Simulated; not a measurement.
# Ce2H4Pd3O3, r2SCAN: a self-consistent calculation at fixed positions

Program: an electronic-structure code (development build), plane waves with its own PAW datasets. The cell is a stack of two films. It was generated, and needn't be a real material.

## Input

Lengths are in Å, energies in eV and positions fractional. Keys for the starting density, mixing and convergence are left out.

```yaml
crystal:
  lattice:
    - [3.471778, -0.00214, 0.000714]
    - [0.003323, -5.394336, -0.002411]
    - [0.002638, 0.005734, 12.838613]
  atoms:
    - { symbol: Ce, position: [0.931403, 0.533173, 0.091785] }
    - { symbol: Ce, position: [0.448932, 0.016615, 0.272082] }
    - { symbol: H, position: [0.42064, 0.776799, 0.088995] }
    - { symbol: H, position: [0.916913, 0.23889, 0.263375] }
    - { symbol: H, position: [0.372355, 0.276747, 0.093926] }
    - { symbol: H, position: [0.913955, 0.761635, 0.280085] }
    - { symbol: Pd, position: [0.692897, 0.571978, 0.472223] }
    - { symbol: Pd, position: [0.653024, 0.601677, 0.656277] }
    - { symbol: Pd, position: [0.59907, 0.551594, 0.820412] }
    - { symbol: O, position: [0.197405, 0.048022, 0.536666] }
    - { symbol: O, position: [0.19346, 0.07247, 0.738426] }
    - { symbol: O, position: [0.121958, 0.078859, 0.938134] }
kpoints:
  mp_grid: { grid: [5, 4, 2], shift: [0.0, 0.0, 0.0] }
magnetization:
  spin_polarized: false
scf:
  occupations: { method: fermi_dirac }
  lower_state_search: "off"
hamiltonian:
  pseudopotentials: { kind: paw }
  xc: r2scan
basis:
  ecutwfc: 500
```

## Result

- Free energy: -35885.3272 eV per cell, -2990.4439 eV per atom (its zero depends on the PAW datasets)
- Energy extrapolated to zero smearing: -35884.9111 eV per cell
- Valence electrons: 100
- k-points at the start of the run: 22
- Spin: not polarised

Electrons near each atom are the smooth valence density's integral over a sphere (radii in Å: Ce 1.40, H 0.66, Pd 1.40, O 0.95). The spheres may overlap, only waves up to 11 Å⁻¹ are summed, and the values aren't ionic charges.

| Atom | Electrons |
|---|---|
| Ce 1 | 9.24 |
| Ce 2 | 9.27 |
| H 3 | 0.68 |
| H 4 | 0.72 |
| H 5 | 0.67 |
| H 6 | 0.68 |
| Pd 7 | 16.96 |
| Pd 8 | 17.30 |
| Pd 9 | 17.15 |
| O 10 | 5.18 |
| O 11 | 5.12 |
| O 12 | 5.21 |

Long-wave Fourier components of the smooth valence density, as its integral over the cell times exp(-iG·r), in electrons:

| h k l | d, Å | Re | Im |
|---|---|---|---|
| 0 0 1 | 12.839 | -11.0 | 16.7 |
| 0 0 2 | 6.419 | -3.86 | -3.49 |
| 0 1 0 | 5.394 | -25.4 | 15.0 |
| 0 1 -1 | 4.975 | 12.3 | 7.62 |
| 0 1 1 | 4.972 | -1.32 | -25.1 |
| 0 0 3 | 4.279 | -11.2 | -5.29 |
| 0 1 -2 | 4.132 | -9.41 | -4.02 |
| 0 1 2 | 4.128 | -1.16 | 4.31 |
| 1 0 0 | 3.472 | -15.7 | 18.2 |
| 0 1 -3 | 3.354 | 8.70 | -21.3 |
| 1 0 1 | 3.352 | 2.15 | -21.0 |
| 0 1 3 | 3.351 | 18.7 | 17.9 |
| 1 0 -1 | 3.351 | 15.7 | -1.90 |
| 0 0 4 | 3.210 | 6.92 | -1.50 |

This state isn't known to be the ground state.
